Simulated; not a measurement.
# ZnLa, a composed functional: a self-consistent calculation at fixed positions

Program: an electronic-structure code (development build), plane waves with its own PAW datasets. The cell is a known structure type with other elements put in, at an estimated volume. It was generated, and needn't be a real material.

## Input

Lengths are in Å, energies in eV and positions fractional. Keys for the starting density, mixing and convergence are left out.

```yaml
crystal:
  lattice:
    - [3.753014, 0.0, 0.0]
    - [0.0, 3.753014, 0.0]
    - [0.0, 0.0, 3.753014]
  atoms:
    - { symbol: Zn, position: [0.0, 0.0, 0.0] }
    - { symbol: La, position: [0.5, 0.5, 0.5] }
kpoints:
  mp_grid: { grid: [5, 5, 5], shift: [0.0, 0.0, 0.0] }
magnetization:
  spin_polarized: false
scf:
  occupations: { method: fermi_dirac }
  lower_state_search: "off"
hamiltonian:
  pseudopotentials: { kind: paw }
  xc: { exchange: { b88: 0.21, rpbe: 0.79 }, correlation: pbesol }
basis:
  ecutwfc: 420
```

## Result

- Free energy: -9605.1820 eV per cell, -4802.5910 eV per atom (its zero depends on the PAW datasets)
- Energy extrapolated to zero smearing: -9605.1552 eV per cell
- Valence electrons: 23
- k-points at the start of the run: 10
- Spin: not polarised

Electrons near each atom are the smooth valence density's integral over a sphere (radii in Å: Zn 1.40, La 1.40). The spheres may overlap, only waves up to 11 Å⁻¹ are summed, and the values aren't ionic charges.

| Atom | Electrons |
|---|---|
| Zn 1 | 11.22 |
| La 2 | 8.24 |

Long-wave Fourier components of the smooth valence density, as its integral over the cell times exp(-iG·r), in electrons:

| h k l | d, Å | Re | Im |
|---|---|---|---|
| 0 0 1 | 3.753 | 3.95 | 0.00 |
| 0 1 0 | 3.753 | 3.95 | 0.00 |
| 1 0 0 | 3.753 | 3.95 | 0.00 |
| 0 1 1 | 2.654 | 11.0 | 0.00 |
| 0 1 -1 | 2.654 | 11.0 | 0.00 |
| 1 0 1 | 2.654 | 11.0 | 0.00 |
| 1 0 -1 | 2.654 | 11.0 | 0.00 |
| 1 1 0 | 2.654 | 11.0 | 0.00 |
| 1 -1 0 | 2.654 | 11.0 | 0.00 |
| 1 1 1 | 2.167 | 4.77 | 0.00 |
| 1 1 -1 | 2.167 | 4.77 | 0.00 |
| 1 -1 1 | 2.167 | 4.77 | 0.00 |
| 1 -1 -1 | 2.167 | 4.77 | 0.00 |
| 0 0 2 | 1.877 | 7.10 | 0.00 |

This state isn't known to be the ground state.
